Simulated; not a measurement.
# Nd4Sn2Zn10, a composed functional: a self-consistent calculation at fixed positions

Program: an electronic-structure code (development build), plane waves with its own PAW datasets. The cell is strained, with displaced atoms. It was generated, and needn't be a real material.

## Input

Lengths are in Å, energies in eV and positions fractional. Keys for the starting density, mixing and convergence are left out.

```yaml
crystal:
  lattice:
    - [4.303575, 0.279757, -0.083279]
    - [1.632752, -8.447563, -0.103856]
    - [0.169688, -0.068329, -9.27731]
  atoms:
    - { symbol: Nd, position: [0.842186, 0.405407, 0.756336] }
    - { symbol: Nd, position: [0.168555, 0.617449, 0.276675] }
    - { symbol: Nd, position: [0.997356, 0.97728, 0.977278] }
    - { symbol: Nd, position: [0.982544, 0.994592, 0.497054] }
    - { symbol: Sn, position: [0.472038, 0.082797, 0.755018] }
    - { symbol: Sn, position: [0.494308, 0.898063, 0.265933] }
    - { symbol: Zn, position: [0.158768, 0.639779, 0.892632] }
    - { symbol: Zn, position: [0.849837, 0.390505, 0.397332] }
    - { symbol: Zn, position: [0.924994, 0.363375, 0.111199] }
    - { symbol: Zn, position: [0.161001, 0.573, 0.597182] }
    - { symbol: Zn, position: [0.418336, 0.314793, 0.9785] }
    - { symbol: Zn, position: [0.679272, 0.70454, 0.482043] }
    - { symbol: Zn, position: [0.669078, 0.684502, 0.000805] }
    - { symbol: Zn, position: [0.334664, 0.294751, 0.512824] }
    - { symbol: Zn, position: [0.645366, 0.764567, 0.728953] }
    - { symbol: Zn, position: [0.385421, 0.231782, 0.281229] }
kpoints:
  mp_grid: { grid: [4, 2, 2], shift: [0.0, 0.0, 0.0] }
magnetization:
  spin_polarized: false
scf:
  occupations: { method: fermi_dirac }
  lower_state_search: "off"
hamiltonian:
  pseudopotentials: { kind: paw }
  xc:
    exchange: { pbe: { weight: 1.0, kappa: 1.166, mu: 0.1482 } }
    correlation: pbe
basis:
  ecutwfc: 420
```

## Result

- Free energy: -73834.6160 eV per cell, -4614.6635 eV per atom (its zero depends on the PAW datasets)
- Energy extrapolated to zero smearing: -73833.3243 eV per cell
- Valence electrons: 204
- k-points at the start of the run: 12
- Spin: not polarised

Electrons near each atom are the smooth valence density's integral over a sphere (radii in Å: Nd 1.40, Sn 1.40, Zn 1.40). The spheres may overlap, only waves up to 11 Å⁻¹ are summed, and the values aren't ionic charges.

| Atom | Electrons |
|---|---|
| Nd 1 | 11.61 |
| Nd 2 | 11.58 |
| Nd 3 | 11.48 |
| Nd 4 | 11.51 |
| Sn 5 | 12.35 |
| Sn 6 | 12.38 |
| Zn 7 | 11.38 |
| Zn 8 | 11.39 |
| Zn 9 | 11.26 |
| Zn 10 | 11.45 |
| Zn 11 | 11.27 |
| Zn 12 | 11.52 |
| Zn 13 | 11.36 |
| Zn 14 | 11.53 |
| Zn 15 | 11.30 |
| Zn 16 | 11.30 |

Long-wave Fourier components of the smooth valence density, as its integral over the cell times exp(-iG·r), in electrons:

| h k l | d, Å | Re | Im |
|---|---|---|---|
| 0 0 1 | 9.271 | -7.23 | 2.52 |
| 0 1 0 | 8.535 | -20.0 | 2.87 |
| 0 1 1 | 6.337 | -7.31 | 1.49 |
| 0 1 -1 | 6.223 | 9.48 | 1.23 |
| 0 0 2 | 4.636 | 9.57 | 14.7 |
| 1 0 0 | 4.277 | -3.58 | -0.05 |
| 0 2 0 | 4.267 | -14.2 | 4.96 |
| 0 1 2 | 4.105 | -10.6 | 2.27 |
| 0 1 -2 | 4.043 | -5.97 | -2.62 |
| 1 1 0 | 4.031 | -33.8 | 3.18 |
| 1 0 1 | 3.935 | -7.29 | 1.03 |
| 0 2 1 | 3.904 | 14.3 | 8.05 |
| 0 2 -1 | 3.850 | -20.6 | -5.74 |
| 1 0 -1 | 3.833 | 7.49 | 2.55 |

This state isn't known to be the ground state.
